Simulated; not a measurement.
# F6TlCs3, r2SCAN: a self-consistent calculation at fixed positions

Program: an electronic-structure code (development build), plane waves with its own PAW datasets. The cell is strained, with displaced atoms. It was generated, and needn't be a real material.

## Input

Lengths are in Å, energies in eV and positions fractional. Keys for the starting density, mixing and convergence are left out.

```yaml
crystal:
  lattice:
    - [-0.008259, 6.796444, 0.001999]
    - [6.803017, -0.008259, -0.000402]
    - [3.397665, 3.392673, -4.828282]
  atoms:
    - { symbol: F, position: [0.986053, 0.250119, 0.024089] }
    - { symbol: F, position: [0.309846, 0.988535, 0.992525] }
    - { symbol: F, position: [0.977025, 0.71187, 0.999095] }
    - { symbol: F, position: [0.701773, 0.999634, 0.006513] }
    - { symbol: Tl, position: [0.021609, 0.009989, 0.986589] }
    - { symbol: F, position: [0.194061, 0.187471, 0.602209] }
    - { symbol: F, position: [0.797495, 0.786518, 0.40367] }
    - { symbol: Cs, position: [0.482055, 0.491794, 0.00645] }
    - { symbol: Cs, position: [0.748802, 0.271668, 0.502116] }
    - { symbol: Cs, position: [0.25349, 0.770386, 0.466661] }
kpoints:
  mp_grid: { grid: [3, 3, 4], shift: [0.5, 0.0, 0.5] }
magnetization:
  spin_polarized: false
scf:
  occupations: { method: fermi_dirac }
  lower_state_search: "off"
hamiltonian:
  pseudopotentials: { kind: paw }
  xc: r2scan
basis:
  ecutwfc: 500
```

## Result

- Free energy: -33379.3845 eV per cell, -3337.9385 eV per atom (its zero depends on the PAW datasets)
- Energy extrapolated to zero smearing: -33379.3845 eV per cell
- Valence electrons: 82
- k-points at the start of the run: 18
- Spin: not polarised

Electrons near each atom are the smooth valence density's integral over a sphere (radii in Å: F 0.96, Tl 1.40, Cs 1.40). The spheres may overlap, only waves up to 11 Å⁻¹ are summed, and the values aren't ionic charges.

| Atom | Electrons |
|---|---|
| F 1 | 6.90 |
| F 2 | 6.81 |
| F 3 | 6.78 |
| F 4 | 6.77 |
| Tl 5 | 12.59 |
| F 6 | 6.84 |
| F 7 | 6.77 |
| Cs 8 | 6.67 |
| Cs 9 | 6.71 |
| Cs 10 | 6.71 |

Long-wave Fourier components of the smooth valence density, as its integral over the cell times exp(-iG·r), in electrons:

| h k l | d, Å | Re | Im |
|---|---|---|---|
| 0 1 1 | 5.562 | 20.4 | 0.79 |
| 0 1 0 | 5.561 | 20.0 | -0.23 |
| 1 0 0 | 5.560 | 17.0 | -0.15 |
| 1 0 1 | 5.557 | 16.3 | -0.33 |
| 0 0 1 | 4.829 | 19.6 | -1.23 |
| 1 -1 0 | 4.814 | 11.0 | -2.14 |
| 1 1 1 | 4.802 | 10.6 | 0.82 |
| 1 -1 -1 | 3.410 | 2.49 | 0.00 |
| 1 -1 1 | 3.409 | 5.09 | 2.80 |
| 1 1 0 | 3.406 | 3.95 | -3.32 |
| 1 1 2 | 3.405 | 3.00 | -0.52 |
| 0 2 1 | 3.401 | 31.3 | -0.54 |
| 2 0 1 | 3.398 | 32.7 | 2.78 |
| 1 0 -1 | 2.910 | 2.19 | -0.18 |

This state isn't known to be the ground state.
